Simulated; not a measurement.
# Be2Hg2, a composed functional: a self-consistent calculation at fixed positions

Program: an electronic-structure code (development build), plane waves with its own PAW datasets. The cell is a known structure type with other elements put in, then strained and with its atoms displaced. It was generated, and needn't be a real material.

## Input

Lengths are in Å, energies in eV and positions fractional. Keys for the starting density, mixing and convergence are left out.

```yaml
crystal:
  lattice:
    - [3.603298, 0.000815, 0.009003]
    - [-1.800943, 3.092225, 0.000828]
    - [0.014607, 0.009984, 5.791813]
  atoms:
    - { symbol: Be, position: [0.351118, 0.705192, 0.980625] }
    - { symbol: Be, position: [0.64088, 0.274872, 0.446599] }
    - { symbol: Hg, position: [0.332305, 0.701921, 0.3974] }
    - { symbol: Hg, position: [0.687679, 0.324971, 0.869641] }
kpoints:
  mp_grid: { grid: [4, 4, 2], shift: [0, 0, 0] }
magnetization:
  spin_polarized: false
scf:
  occupations: { method: fermi_dirac }
hamiltonian:
  pseudopotentials: { kind: paw }
  xc: { preset: r2scan0, exx: 0.187 }
basis:
  ecutwfc: 500
```

## Result

The hybrid ran on the mesh above. Its free energy and density were then corrected to a 6×6×3 mesh, by adding the change that an r2SCAN run showed between the two meshes.

- Free energy: -27832.6162 eV per cell, -6958.1541 eV per atom (its zero depends on the PAW datasets)
- Valence electrons: 44
- k-points at the start of the run: 20
- Spin: not polarised

Electrons near each atom are the smooth valence density's integral over a sphere (radii in Å: Be 1.31, Hg 1.40). The spheres may overlap, only waves up to 11 Å⁻¹ are summed, and the values aren't ionic charges.

| Atom | Electrons |
|---|---|
| Be 1 | 2.58 |
| Be 2 | 3.50 |
| Hg 3 | 19.05 |
| Hg 4 | 18.93 |

Long-wave Fourier components of the smooth valence density, as its integral over the cell times exp(-iG·r), in electrons:

| h k l | d, Å | Re | Im |
|---|---|---|---|
| 0 0 1 | 5.792 | -1.96 | 1.96 |
| 1 0 0 | 3.114 | -12.0 | 0.72 |
| 1 -1 0 | 3.113 | -17.9 | -0.38 |
| 0 1 0 | 3.093 | -9.68 | 0.77 |
| 0 0 2 | 2.896 | 3.44 | 24.1 |
| 1 0 1 | 2.750 | -12.0 | 14.9 |
| 1 -1 1 | 2.745 | 12.4 | -12.8 |
| 1 -1 -1 | 2.739 | -10.0 | -11.4 |
| 1 0 -1 | 2.736 | 15.1 | 14.3 |
| 0 1 1 | 2.732 | 12.9 | -16.7 |
| 0 1 -1 | 2.724 | -14.7 | -13.2 |
| 1 0 2 | 2.127 | -1.81 | -9.90 |
| 1 -1 2 | 2.123 | -0.88 | -9.07 |
| 1 -1 -2 | 2.118 | -1.85 | 13.2 |

This state isn't known to be the ground state.
